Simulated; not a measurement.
# Tl2Sn2SrTiO3, LDA: a self-consistent calculation at fixed positions

Program: an electronic-structure code (development build), plane waves with its own PAW datasets. The cell is a stack of two films. It was generated, and needn't be a real material.

## Input

Lengths are in Å, energies in eV and positions fractional. Keys for the starting density, mixing and convergence are left out.

```yaml
crystal:
  lattice:
    - [4.013667, 0.002721, 0.000162]
    - [0.002721, 3.891248, -0.043989]
    - [0.000513, -0.139727, 12.563819]
  atoms:
    - { symbol: Tl, position: [0.325999, 0.657608, 0.077834] }
    - { symbol: Tl, position: [0.292639, 0.631638, 0.381954] }
    - { symbol: Sn, position: [0.823525, 0.138278, 0.228322] }
    - { symbol: Sn, position: [0.809534, 0.172456, 0.535097] }
    - { symbol: Sr, position: [0.969696, 0.288915, 0.726988] }
    - { symbol: Ti, position: [0.5075, 0.79779, 0.88712] }
    - { symbol: O, position: [0.513301, 0.288993, 0.883329] }
    - { symbol: O, position: [0.997538, 0.777025, 0.884341] }
    - { symbol: O, position: [0.499336, 0.784168, 0.723766] }
kpoints:
  mp_grid: { grid: [5, 5, 2], shift: [0.0, 0.0, 0.0] }
magnetization:
  spin_polarized: false
scf:
  occupations: { method: fermi_dirac }
  lower_state_search: "off"
hamiltonian:
  pseudopotentials: { kind: paw }
  xc: lda
basis:
  ecutwfc: 420
```

## Result

- Free energy: -41615.5912 eV per cell, -4623.9546 eV per atom (its zero depends on the PAW datasets)
- Energy extrapolated to zero smearing: -41615.5649 eV per cell
- Valence electrons: 94
- k-points at the start of the run: 26
- Spin: not polarised

Electrons near each atom are the smooth valence density's integral over a sphere (radii in Å: Tl 1.40, Sn 1.40, Sr 1.40, Ti 1.40, O 0.95). The spheres may overlap, only waves up to 11 Å⁻¹ are summed, and the values aren't ionic charges.

| Atom | Electrons |
|---|---|
| Tl 1 | 11.28 |
| Tl 2 | 11.24 |
| Sn 3 | 12.08 |
| Sn 4 | 12.18 |
| Sr 5 | 8.16 |
| Ti 6 | 11.67 |
| O 7 | 5.65 |
| O 8 | 5.61 |
| O 9 | 5.51 |

Long-wave Fourier components of the smooth valence density, as its integral over the cell times exp(-iG·r), in electrons:

| h k l | d, Å | Re | Im |
|---|---|---|---|
| 0 0 1 | 12.561 | 5.77 | 5.97 |
| 0 0 2 | 6.281 | -3.88 | 11.0 |
| 0 0 3 | 4.187 | -11.3 | 5.08 |
| 1 0 0 | 4.014 | -6.08 | 3.88 |
| 0 1 0 | 3.890 | 2.05 | 4.87 |
| 1 0 1 | 3.823 | -15.2 | -12.6 |
| 1 0 -1 | 3.823 | -6.74 | -2.78 |
| 0 1 -1 | 3.740 | 0.62 | 13.0 |
| 0 1 1 | 3.693 | -4.16 | 16.7 |
| 1 0 2 | 3.382 | 2.36 | -14.6 |
| 1 0 -2 | 3.382 | -11.4 | 3.58 |
| 0 1 -2 | 3.341 | 8.71 | 8.17 |
| 0 1 2 | 3.275 | -16.5 | 1.95 |
| 0 0 4 | 3.140 | -5.71 | 2.17 |

This state isn't known to be the ground state.
